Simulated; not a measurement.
# F3Gd3Mg3, PBE: a self-consistent calculation at fixed positions

Program: an electronic-structure code (development build), plane waves with its own PAW datasets. The cell is disordered. It was generated, and needn't be a real material.

## Input

Lengths are in Å, energies in eV and positions fractional. Keys for the starting density, mixing and convergence are left out.

```yaml
crystal:
  lattice:
    - [4.792919, 0.20775, 0.851064]
    - [-0.65939, 6.162365, -1.211455]
    - [-1.353502, 0.435357, 6.273036]
  atoms:
    - { symbol: F, position: [0.776496, 0.176044, 0.651336] }
    - { symbol: F, position: [0.305777, 0.629555, 0.195465] }
    - { symbol: Gd, position: [0.1086, 0.521904, 0.590181] }
    - { symbol: Gd, position: [0.277848, 0.048403, 0.741721] }
    - { symbol: Gd, position: [0.713741, 0.451401, 0.018902] }
    - { symbol: F, position: [0.605497, 0.123276, 0.400201] }
    - { symbol: Mg, position: [0.737371, 0.948646, 0.053679] }
    - { symbol: Mg, position: [0.200569, 0.21497, 0.202143] }
    - { symbol: Mg, position: [0.644445, 0.77467, 0.427891] }
kpoints:
  mp_grid: { grid: [4, 3, 3], shift: [0.5, 0.5, 0.0] }
magnetization:
  spin_polarized: false
scf:
  occupations: { method: fermi_dirac }
  lower_state_search: "off"
hamiltonian:
  pseudopotentials: { kind: paw }
  xc: pbe
basis:
  ecutwfc: 420
```

## Result

- Free energy: -36171.8300 eV per cell, -4019.0922 eV per atom (its zero depends on the PAW datasets)
- Energy extrapolated to zero smearing: -36170.5173 eV per cell
- Valence electrons: 105
- k-points at the start of the run: 18
- Spin: not polarised

Electrons near each atom are the smooth valence density's integral over a sphere (radii in Å: F 0.96, Gd 1.40, Mg 1.40). The spheres may overlap, only waves up to 11 Å⁻¹ are summed, and the values aren't ionic charges.

| Atom | Electrons |
|---|---|
| F 1 | 6.69 |
| F 2 | 6.64 |
| Gd 3 | 15.87 |
| Gd 4 | 15.88 |
| Gd 5 | 15.86 |
| F 6 | 6.69 |
| Mg 7 | 8.97 |
| Mg 8 | 8.97 |
| Mg 9 | 8.99 |

Long-wave Fourier components of the smooth valence density, as its integral over the cell times exp(-iG·r), in electrons:

| h k l | d, Å | Re | Im |
|---|---|---|---|
| 0 0 1 | 6.394 | -2.32 | 1.78 |
| 0 1 0 | 6.253 | -0.25 | -9.92 |
| 1 0 0 | 4.846 | -4.10 | 2.22 |
| 0 1 -1 | 4.720 | -7.75 | -10.8 |
| 0 1 1 | 4.257 | 3.50 | 1.66 |
| 1 -1 0 | 4.027 | -8.74 | 3.64 |
| 1 0 -1 | 3.946 | -12.5 | 1.95 |
| 1 0 1 | 3.784 | 4.27 | 19.2 |
| 1 1 0 | 3.660 | -13.8 | -2.94 |
| 1 -1 1 | 3.455 | 27.4 | -25.3 |
| 1 -1 -1 | 3.362 | -0.71 | -1.93 |
| 1 1 -1 | 3.312 | 7.25 | -12.1 |
| 0 0 2 | 3.197 | 4.30 | -20.3 |
| 0 2 0 | 3.127 | 16.8 | -15.3 |

This state isn't known to be the ground state.
